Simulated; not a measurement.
# O7As2Ru2, PBEsol with spin-orbit coupling: a self-consistent calculation at fixed positions

Program: an electronic-structure code (development build), plane waves with its own PAW datasets. The cell is a known structure type with other elements put in, at an estimated volume. It was generated, and needn't be a real material.

## Input

Lengths are in Å, energies in eV and positions fractional. Keys for the starting density, mixing and convergence are left out.

```yaml
crystal:
  lattice:
    - [3.28211, 4.240721, 0.0]
    - [3.28211, -4.240721, 0.0]
    - [1.138679, 0.0, -4.608094]
  atoms:
    - { symbol: O, position: [0.395, 0.065, 0.292] }
    - { symbol: O, position: [0.935, 0.605, 0.708] }
    - { symbol: O, position: [0.605, 0.935, 0.708] }
    - { symbol: O, position: [0.065, 0.395, 0.292] }
    - { symbol: As, position: [0.23, 0.23, 0.108] }
    - { symbol: As, position: [0.77, 0.77, 0.892] }
    - { symbol: O, position: [0.406, 0.406, 0.761] }
    - { symbol: O, position: [0.594, 0.594, 0.239] }
    - { symbol: O, position: [0.0, 0.0, 0.0] }
    - { symbol: Ru, position: [0.303, 0.697, 0.5] }
    - { symbol: Ru, position: [0.697, 0.303, 0.5] }
kpoints:
  mp_grid: { grid: [4, 4, 4], shift: [0.0, 0.0, 0.5] }
magnetization:
  noncollinear: true
  spin_orbit: true
scf:
  occupations: { method: fermi_dirac }
hamiltonian:
  pseudopotentials: { kind: paw_fr }
  xc: pbesol
basis:
  ecutwfc: 420
```

## Result

- Free energy: -25176.7926 eV per cell, -2288.7993 eV per atom (its zero depends on the PAW datasets)
- Energy extrapolated to zero smearing: -25176.7245 eV per cell
- Valence electrons: 104
- k-points at the start of the run: 20
- Spin: spinor wavefunctions, with every site's spin moment under 0.01 μB

Electrons near each atom are the smooth valence density's integral over a sphere (radii in Å: O 0.95, As 1.40, Ru 1.40). The spheres may overlap, only waves up to 11 Å⁻¹ are summed, and the values aren't ionic charges.

| Atom | Electrons |
|---|---|
| O 1 | 5.85 |
| O 2 | 5.85 |
| O 3 | 5.85 |
| O 4 | 5.85 |
| As 5 | 16.79 |
| As 6 | 16.79 |
| O 7 | 5.75 |
| O 8 | 5.75 |
| O 9 | 5.93 |
| Ru 10 | 15.37 |
| Ru 11 | 15.37 |

Long-wave Fourier components of the smooth valence density, as its integral over the cell times exp(-iG·r), in electrons:

| h k l | d, Å | Re | Im |
|---|---|---|---|
| 0 1 0 | 5.095 | -7.65 | 0.00 |
| 1 0 0 | 5.095 | -7.65 | 0.00 |
| 0 0 1 | 4.608 | -5.84 | 0.00 |
| 1 -1 0 | 4.241 | 9.79 | 0.00 |
| 0 1 1 | 3.799 | -4.30 | 0.00 |
| 1 0 1 | 3.799 | -4.30 | 0.00 |
| 1 1 0 | 3.186 | -9.08 | 0.00 |
| 0 1 -1 | 3.132 | 28.5 | 0.00 |
| 1 0 -1 | 3.132 | 28.5 | 0.00 |
| 1 -1 1 | 3.120 | 38.6 | 0.00 |
| 1 -1 -1 | 3.120 | 38.6 | 0.00 |
| 1 1 1 | 2.976 | -40.0 | 0.00 |
| 1 -2 0 | 2.584 | 11.5 | 0.00 |
| 2 -1 0 | 2.584 | 11.5 | 0.00 |

This state isn't known to be the ground state.
